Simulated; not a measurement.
# Cs4Se4Mn2, PBEsol: a self-consistent calculation at fixed positions

Program: an electronic-structure code (development build), plane waves with its own PAW datasets. The cell is a known structure type with other elements put in, at an estimated volume. It was generated, and needn't be a real material.

## Input

Lengths are in Å, energies in eV and positions fractional. Keys for the starting density, mixing and convergence are left out.

```yaml
crystal:
  lattice:
    - [0.0, 0.0, 6.876812]
    - [7.67055, 0.0, 0.0]
    - [3.835275, 7.319918, -3.438406]
  atoms:
    - { symbol: Cs, position: [0.14641, 0.18569, 0.29282] }
    - { symbol: Cs, position: [0.85359, 0.81431, 0.70718] }
    - { symbol: Cs, position: [0.35359, 0.47851, 0.70718] }
    - { symbol: Cs, position: [0.64641, 0.52149, 0.29282] }
    - { symbol: Se, position: [0.89905, 0.28505, 0.7981] }
    - { symbol: Se, position: [0.10095, 0.71495, 0.2019] }
    - { symbol: Se, position: [0.60095, 0.08315, 0.2019] }
    - { symbol: Se, position: [0.39905, 0.91685, 0.7981] }
    - { symbol: Mn, position: [0.25, 0.0, 0.0] }
    - { symbol: Mn, position: [0.75, 0.0, 0.0] }
kpoints:
  mp_grid: { grid: [3, 3, 3], shift: [0.0, 0.0, 0.5] }
magnetization:
  spin_polarized: false
scf:
  occupations: { method: gaussian, width: 0.0105 }
  lower_state_search: "off"
hamiltonian:
  pseudopotentials: { kind: paw }
  xc: pbesol
basis:
  ecutwfc: 420
```

## Result

- Free energy: -51780.7589 eV per cell, -5178.0759 eV per atom (its zero depends on the PAW datasets)
- Energy extrapolated to zero smearing: -51780.7582 eV per cell
- Valence electrons: 130
- k-points at the start of the run: 8
- Spin: not polarised

Electrons near each atom are the smooth valence density's integral over a sphere (radii in Å: Cs 1.40, Se 1.40, Mn 1.40). The spheres may overlap, only waves up to 11 Å⁻¹ are summed, and the values aren't ionic charges.

| Atom | Electrons |
|---|---|
| Cs 1 | 6.69 |
| Cs 2 | 6.69 |
| Cs 3 | 6.69 |
| Cs 4 | 6.69 |
| Se 5 | 14.91 |
| Se 6 | 14.91 |
| Se 7 | 14.91 |
| Se 8 | 14.91 |
| Mn 9 | 14.03 |
| Mn 10 | 14.03 |

Long-wave Fourier components of the smooth valence density, as its integral over the cell times exp(-iG·r), in electrons:

| h k l | d, Å | Re | Im |
|---|---|---|---|
| 0 0 1 | 7.320 | 38.2 | 0.00 |
| 0 1 0 | 6.794 | 38.5 | 0.00 |
| 0 1 1 | 6.794 | 38.5 | 0.00 |
| 1 1 1 | 4.196 | 29.0 | 0.00 |
| 1 -1 0 | 4.196 | -29.0 | 0.00 |
| 1 1 -1 | 4.196 | -29.0 | 0.00 |
| 1 -1 -2 | 4.196 | 29.0 | 0.00 |
| 0 1 2 | 4.117 | 26.0 | 0.00 |
| 0 1 -1 | 4.117 | 26.0 | 0.00 |
| 0 2 1 | 3.835 | -19.7 | 0.00 |
| 0 0 2 | 3.660 | -31.8 | 0.00 |
| 2 0 -1 | 3.438 | 40.3 | 0.00 |
| 0 2 0 | 3.397 | 14.5 | 0.00 |
| 0 2 2 | 3.397 | 14.5 | 0.00 |

This state isn't known to be the ground state.
